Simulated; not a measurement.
# Ni2Ru3W, PBE +U: a self-consistent calculation at fixed positions

Program: an electronic-structure code (development build), plane waves with its own PAW datasets. The cell is a known structure type with other elements put in, then strained and with its atoms displaced. It was generated, and needn't be a real material.

## Input

Lengths are in Å, energies in eV and positions fractional. Keys for the starting density, mixing and convergence are left out.

```yaml
crystal:
  lattice:
    - [2.661992, 4.650499, 0.106232]
    - [-2.670845, 4.655611, 0.130254]
    - [-0.019516, 0.110921, 4.184686]
  atoms:
    - { symbol: Ni, position: [0.383644, 0.278399, 7.5e-05] }
    - { symbol: Ni, position: [0.728165, 0.657582, 0.059329] }
    - { symbol: Ru, position: [0.563499, 0.440883, 0.498212] }
    - { symbol: Ru, position: [0.482249, 0.992107, 0.515917] }
    - { symbol: Ru, position: [0.989894, 0.482015, 0.503594] }
    - { symbol: W, position: [0.014109, 0.976484, 0.007435] }
kpoints:
  mp_grid: { grid: [4, 4, 4], shift: [0.5, 0.5, 0.0] }
magnetization:
  spin_polarized: false
scf:
  occupations: { method: methfessel_paxton, width: 0.0305 }
  lower_state_search: "off"
hamiltonian:
  pseudopotentials: { kind: paw }
  xc: pbe
  hubbard:
    projectors: all-electron-ortho-atomic
    sites: [{ species: Ni, l: d, u_eff: 4.45 }]
basis:
  ecutwfc: 420
```

## Result

- Free energy: -39689.4499 eV per cell, -6614.9083 eV per atom (its zero depends on the PAW datasets)
- Energy extrapolated to zero smearing: -39689.4499 eV per cell
- Valence electrons: 98
- k-points at the start of the run: 32
- Spin: not polarised

Electrons near each atom are the smooth valence density's integral over a sphere (radii in Å: Ni 1.38, Ru 1.40, W 1.40). The spheres may overlap, only waves up to 11 Å⁻¹ are summed, and the values aren't ionic charges.

| Atom | Electrons |
|---|---|
| Ni 1 | 17.70 |
| Ni 2 | 17.91 |
| Ru 3 | 15.04 |
| Ru 4 | 15.05 |
| Ru 5 | 15.15 |
| W 6 | 11.65 |

Eigenvalues of the Hubbard occupation matrices (for one spin):

- Ni 1 3d: 0.82 0.87 0.90 0.93 0.94
- Ni 2 3d: 0.80 0.85 0.91 0.94 0.95

Long-wave Fourier components of the smooth valence density, as its integral over the cell times exp(-iG·r), in electrons:

| h k l | d, Å | Re | Im |
|---|---|---|---|
| 1 1 0 | 4.648 | -22.4 | -0.95 |
| 0 1 0 | 4.629 | -13.1 | -6.27 |
| 1 0 0 | 4.623 | -15.4 | 8.56 |
| 0 0 1 | 4.180 | 3.22 | -4.75 |
| 1 1 1 | 3.192 | -2.98 | 9.70 |
| 0 1 1 | 3.156 | 11.4 | 5.86 |
| 1 0 1 | 3.129 | 9.53 | -0.82 |
| 1 0 -1 | 3.073 | -0.93 | -0.18 |
| 0 1 -1 | 3.052 | 2.57 | -0.91 |
| 1 1 -1 | 3.031 | 2.76 | 5.09 |
| 1 2 0 | 2.681 | 22.2 | 0.31 |
| 2 1 0 | 2.678 | 20.3 | -8.46 |
| 1 -1 0 | 2.666 | 16.7 | -20.9 |
| 2 2 0 | 2.324 | 22.0 | 6.08 |

This state isn't known to be the ground state.
